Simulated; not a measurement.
# Rb2TiCl4, r2SCAN with spin-orbit coupling: a self-consistent calculation at fixed positions

Program: an electronic-structure code (development build), plane waves with its own PAW datasets. The cell is a known structure type with other elements put in, at an estimated volume. It was generated, and needn't be a real material.

## Input

Lengths are in Å, energies in eV and positions fractional. Keys for the starting density, mixing and convergence are left out.

```yaml
crystal:
  lattice:
    - [0.0, 5.168869, 0.0]
    - [5.168869, 0.0, 0.0]
    - [2.584435, 2.584435, -7.9257]
  atoms:
    - { symbol: Rb, position: [0.362, 0.362, 0.276] }
    - { symbol: Rb, position: [0.638, 0.638, 0.724] }
    - { symbol: Ti, position: [0.0, 0.0, 0.0], spin: 1, spin_axis: [0.29611, 0.29611, -0.90809] }
    - { symbol: Cl, position: [0.6544, 0.1544, 0.6912] }
    - { symbol: Cl, position: [0.1544, 0.6544, 0.6912] }
    - { symbol: Cl, position: [0.3456, 0.8456, 0.3088] }
    - { symbol: Cl, position: [0.8456, 0.3456, 0.3088] }
kpoints:
  mp_grid: { grid: [4, 4, 3], shift: [0.5, 0.5, 0.5] }
magnetization:
  noncollinear: true
  spin_orbit: true
scf:
  occupations: { method: fermi_dirac }
hamiltonian:
  pseudopotentials: { kind: paw_fr }
  xc: r2scan
basis:
  ecutwfc: 500
```

## Result

- Free energy: -13387.5260 eV per cell, -1912.5037 eV per atom (its zero depends on the PAW datasets)
- Energy extrapolated to zero smearing: -13387.5109 eV per cell
- Valence electrons: 58
- k-points at the start of the run: 16
- Spin: spinor wavefunctions
- Total spin moment of the cell: about (0.6, 0.6, -1.8) μB

Electrons near each atom are the smooth valence density's integral over a sphere (radii in Å: Rb 1.40, Ti 1.40, Cl 1.28). The spheres may overlap, only waves up to 11 Å⁻¹ are summed, and the values aren't ionic charges. The spin moments are the program's own, under a smooth weight round each atom that overlaps its neighbours', so an atom can show some of a neighbour's spin and they needn't add up to the total.

| Atom | Electrons | Spin moment (x, y, z), μB |
|---|---|---|
| Rb 1 | 7.75 | 0.00, 0.00, 0.00 |
| Rb 2 | 7.75 | 0.00, 0.00, 0.00 |
| Ti 3 | 10.14 | 0.48, 0.48, -1.49 |
| Cl 4 | 6.27 | -0.01, -0.01, 0.03 |
| Cl 5 | 6.27 | -0.01, -0.01, 0.03 |
| Cl 6 | 6.27 | -0.01, -0.01, 0.03 |
| Cl 7 | 6.27 | -0.01, -0.01, 0.03 |

Long-wave Fourier components of the smooth valence density, as its integral over the cell times exp(-iG·r), in electrons:

| h k l | d, Å | Re | Im |
|---|---|---|---|
| 0 0 1 | 7.926 | -1.33 | 0.00 |
| 0 1 1 | 4.914 | 0.92 | 0.00 |
| 1 0 1 | 4.914 | 0.92 | 0.00 |
| 0 1 0 | 4.914 | 0.92 | 0.00 |
| 1 0 0 | 4.914 | 0.92 | 0.00 |
| 0 0 2 | 3.963 | -16.9 | 0.00 |
| 0 1 2 | 3.695 | 17.3 | 0.00 |
| 1 0 2 | 3.695 | 17.3 | 0.00 |
| 0 1 -1 | 3.695 | 17.3 | 0.00 |
| 1 0 -1 | 3.695 | 17.3 | 0.00 |
| 1 -1 0 | 3.655 | 0.57 | 0.00 |
| 1 1 1 | 3.655 | 0.57 | 0.00 |
| 1 1 2 | 3.319 | 11.9 | 0.00 |
| 1 -1 1 | 3.319 | 11.9 | 0.00 |

This state isn't known to be the ground state.
